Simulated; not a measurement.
# Bi2Li2F8, PBE: a self-consistent calculation at fixed positions

Program: an electronic-structure code (development build), plane waves with its own PAW datasets. The cell is strained, with displaced atoms. It was generated, and needn't be a real material.

## Input

Lengths are in Å, energies in eV and positions fractional. Keys for the starting density, mixing and convergence are left out.

```yaml
crystal:
  lattice:
    - [0.009074, 5.31684, 0.005011]
    - [5.346453, 0.009074, 0.001411]
    - [2.676257, 2.657608, -5.70309]
  atoms:
    - { symbol: Bi, position: [0.016597, 0.99052, 0.982452] }
    - { symbol: Bi, position: [0.686718, 0.2588, 0.513631] }
    - { symbol: Li, position: [0.515647, 0.552309, 0.995694] }
    - { symbol: Li, position: [0.230697, 0.704995, 0.5316] }
    - { symbol: F, position: [0.274276, 0.402728, 0.700081] }
    - { symbol: F, position: [0.124182, 0.268811, 0.155435] }
    - { symbol: F, position: [0.030098, 0.956441, 0.664127] }
    - { symbol: F, position: [0.653362, 0.606756, 0.162445] }
    - { symbol: F, position: [0.440047, 0.870331, 0.842452] }
    - { symbol: F, position: [0.602017, 0.968816, 0.349285] }
    - { symbol: F, position: [0.731546, 0.272266, 0.856899] }
    - { symbol: F, position: [0.07628, 0.70033, 0.308886] }
kpoints:
  mp_grid: { grid: [4, 4, 3], shift: [0.0, 0.5, 0.5] }
magnetization:
  spin_polarized: false
scf:
  occupations: { method: fermi_dirac }
  lower_state_search: "off"
hamiltonian:
  pseudopotentials: { kind: paw }
  xc: pbe
basis:
  ecutwfc: 420
```

## Result

- Free energy: -31677.1326 eV per cell, -2639.7611 eV per atom (its zero depends on the PAW datasets)
- Energy extrapolated to zero smearing: -31677.1326 eV per cell
- Valence electrons: 92
- k-points at the start of the run: 24
- Spin: not polarised

Electrons near each atom are the smooth valence density's integral over a sphere (radii in Å: Bi 1.40, Li 1.40, F 0.96). The spheres may overlap, only waves up to 11 Å⁻¹ are summed, and the values aren't ionic charges.

| Atom | Electrons |
|---|---|
| Bi 1 | 12.58 |
| Bi 2 | 12.37 |
| Li 3 | 4.21 |
| Li 4 | 4.07 |
| F 5 | 6.75 |
| F 6 | 6.66 |
| F 7 | 6.70 |
| F 8 | 6.72 |
| F 9 | 6.75 |
| F 10 | 6.67 |
| F 11 | 6.69 |
| F 12 | 6.69 |

Long-wave Fourier components of the smooth valence density, as the integral over the cell of the density times exp(-iG·r), in electrons:

| h k l | d, Å | Re | Im |
|---|---|---|---|
| 0 0 1 | 5.706 | 3.32 | 2.69 |
| 0 1 0 | 4.843 | 10.6 | -6.05 |
| 0 1 1 | 4.840 | 12.6 | 10.4 |
| 1 0 0 | 4.823 | 4.88 | 5.00 |
| 1 0 1 | 4.816 | 12.3 | -6.50 |
| 1 1 1 | 3.776 | -0.96 | -3.75 |
| 1 -1 0 | 3.764 | 0.24 | 1.10 |
| 1 1 0 | 3.152 | 17.1 | 1.32 |
| 1 1 2 | 3.147 | 15.3 | -0.78 |
| 1 -1 -1 | 3.143 | 17.7 | 4.69 |
| 1 -1 1 | 3.140 | 17.2 | 2.22 |
| 0 1 -1 | 3.100 | -5.00 | -2.59 |
| 0 1 2 | 3.099 | 0.32 | 3.87 |
| 1 0 -1 | 3.097 | 0.23 | -0.51 |

This state isn't known to be the ground state.
